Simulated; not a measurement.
# Pd2SbLa, a composed functional: a self-consistent calculation at fixed positions

Program: an electronic-structure code (development build), plane waves with its own PAW datasets. The cell is a known structure type with other elements put in, then strained and with its atoms displaced. It was generated, and needn't be a real material.

## Input

Lengths are in Å, energies in eV and positions fractional. Keys for the starting density, mixing and convergence are left out.

```yaml
crystal:
  lattice:
    - [1.958362, 3.413376, 0.003989]
    - [-1.905062, 3.382603, 0.074224]
    - [-0.141057, -2.186055, 6.944185]
  atoms:
    - { symbol: Pd, position: [0.247577, 0.244482, 0.738846] }
    - { symbol: Pd, position: [0.780818, 0.757593, 0.281828] }
    - { symbol: Sb, position: [0.496669, 0.498502, 0.503071] }
    - { symbol: La, position: [0.992817, 0.987792, 0.00379] }
kpoints:
  mp_grid: { grid: [5, 5, 3], shift: [0.5, 0.0, 0.0] }
magnetization:
  spin_polarized: false
scf:
  occupations: { method: fermi_dirac }
  lower_state_search: "off"
hamiltonian:
  pseudopotentials: { kind: paw }
  xc: { exchange: r2scan, correlation: pbe }
basis:
  ecutwfc: 500
```

## Result

- Free energy: -26735.1117 eV per cell, -6683.7779 eV per atom (its zero depends on the PAW datasets)
- Energy extrapolated to zero smearing: -26735.0697 eV per cell
- Valence electrons: 62
- k-points at the start of the run: 38
- Spin: not polarised

Electrons near each atom are the smooth valence density's integral over a sphere (radii in Å: Pd 1.40, Sb 1.40, La 1.40). The spheres may overlap, only waves up to 11 Å⁻¹ are summed, and the values aren't ionic charges.

| Atom | Electrons |
|---|---|
| Pd 1 | 17.42 |
| Pd 2 | 17.43 |
| Sb 3 | 13.12 |
| La 4 | 8.32 |

Long-wave Fourier components of the smooth valence density, as its integral over the cell times exp(-iG·r), in electrons:

| h k l | d, Å | Re | Im |
|---|---|---|---|
| 0 0 1 | 6.965 | -8.95 | 0.34 |
| 0 0 2 | 3.483 | -10.0 | 2.65 |
| 1 1 -1 | 3.341 | -5.25 | 0.22 |
| 1 0 0 | 3.327 | -2.31 | -0.22 |
| 0 1 0 | 3.314 | -3.91 | 0.26 |
| 1 1 0 | 3.253 | -10.5 | 3.21 |
| 1 0 -1 | 3.236 | -10.9 | 1.30 |
| 0 1 -1 | 3.137 | -10.6 | -0.72 |
| 0 1 1 | 2.866 | 34.3 | -1.49 |
| 1 1 -2 | 2.818 | 33.8 | 1.92 |
| 1 0 1 | 2.813 | 33.2 | -3.25 |
| 1 1 1 | 2.667 | 0.86 | -0.70 |
| 1 0 -2 | 2.655 | -1.42 | -0.04 |
| 0 1 -2 | 2.554 | -0.30 | 0.55 |

This state isn't known to be the ground state.
